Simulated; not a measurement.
# Li4Co2Sn2S8, LDA: a self-consistent calculation at fixed positions

Program: an electronic-structure code (development build), plane waves with its own PAW datasets. The cell is a slab in vacuum. It was generated, and needn't be a real material.

## Input

Lengths are in Å, energies in eV and positions fractional. Keys for the starting density, mixing and convergence are left out.

```yaml
crystal:
  lattice:
    - [9.135356, 0.0, 0.0]
    - [0.009366, -7.638199, 0.0]
    - [0.0, 0.0, 20.11409965]
  atoms:
    - { symbol: Li, position: [0.838582, 0.444172, 0.52821818] }
    - { symbol: Li, position: [0.373088, 0.932606, 0.57631082] }
    - { symbol: Li, position: [0.545767, 0.216189, 0.43347852] }
    - { symbol: Li, position: [0.17429, 0.701548, 0.46263507] }
    - { symbol: Co, position: [0.1405, 0.245837, 0.47414153] }
    - { symbol: Co, position: [0.54974, 0.737252, 0.44655565] }
    - { symbol: Sn, position: [0.83421, 0.915065, 0.55689999] }
    - { symbol: Sn, position: [0.400322, 0.444635, 0.57741086] }
    - { symbol: S, position: [0.952179, 0.18664, 0.57333156] }
    - { symbol: S, position: [0.376281, 0.641127, 0.52507437] }
    - { symbol: S, position: [0.122152, 0.934298, 0.42258914] }
    - { symbol: S, position: [0.672712, 0.426079, 0.45270175] }
    - { symbol: S, position: [0.681821, 0.921732, 0.45815343] }
    - { symbol: S, position: [0.108852, 0.4397, 0.42313052] }
    - { symbol: S, position: [0.994469, 0.697398, 0.55048567] }
    - { symbol: S, position: [0.355575, 0.188886, 0.51104036] }
kpoints:
  mp_grid: { grid: [2, 3, 1], shift: [0.0, 0.5, 0.0] }
magnetization:
  spin_polarized: false
scf:
  occupations: { method: fermi_dirac }
  lower_state_search: "off"
hamiltonian:
  pseudopotentials: { kind: paw }
  xc: lda
efield:
  axis: 3
  dipole_correction: true
basis:
  ecutwfc: 420
```

## Result

- Free energy: -29642.3320 eV per cell, -1852.6457 eV per atom (its zero depends on the PAW datasets)
- Energy extrapolated to zero smearing: -29642.0406 eV per cell
- Valence electrons: 122
- k-points at the start of the run: 4
- Spin: not polarised

Electrons near each atom are the smooth valence density's integral over a sphere (radii in Å: Li 1.40, Co 1.39, Sn 1.40, S 1.32). The spheres may overlap, only waves up to 11 Å⁻¹ are summed, and the values aren't ionic charges.

| Atom | Electrons |
|---|---|
| Li 1 | 3.00 |
| Li 2 | 2.51 |
| Li 3 | 3.13 |
| Li 4 | 3.57 |
| Co 5 | 17.15 |
| Co 6 | 16.82 |
| Sn 7 | 12.50 |
| Sn 8 | 12.98 |
| S 9 | 5.21 |
| S 10 | 6.14 |
| S 11 | 5.04 |
| S 12 | 5.21 |
| S 13 | 5.69 |
| S 14 | 5.65 |
| S 15 | 5.34 |
| S 16 | 5.45 |

Long-wave Fourier components of the smooth valence density, as its integral over the cell times exp(-iG·r), in electrons:

| h k l | d, Å | Re | Im |
|---|---|---|---|
| 0 0 1 | 20.114 | -113 | -0.08 |
| 0 0 2 | 10.057 | 88.9 | 1.09 |
| 1 0 0 | 9.135 | -3.73 | -8.98 |
| 1 0 1 | 8.318 | 2.39 | 10.1 |
| 1 0 -1 | 8.318 | 4.55 | 6.61 |
| 0 1 0 | 7.638 | -3.53 | 1.68 |
| 0 1 1 | 7.141 | 5.12 | -2.10 |
| 0 1 -1 | 7.141 | 0.85 | -0.64 |
| 1 0 2 | 6.762 | -0.58 | -10.6 |
| 1 0 -2 | 6.762 | -4.59 | -2.92 |
| 0 0 3 | 6.705 | -56.6 | -3.42 |
| 0 1 2 | 6.083 | -4.96 | 1.26 |
| 0 1 -2 | 6.083 | 1.74 | -0.54 |
| 1 1 0 | 5.863 | -6.23 | -2.81 |

This state isn't known to be the ground state.
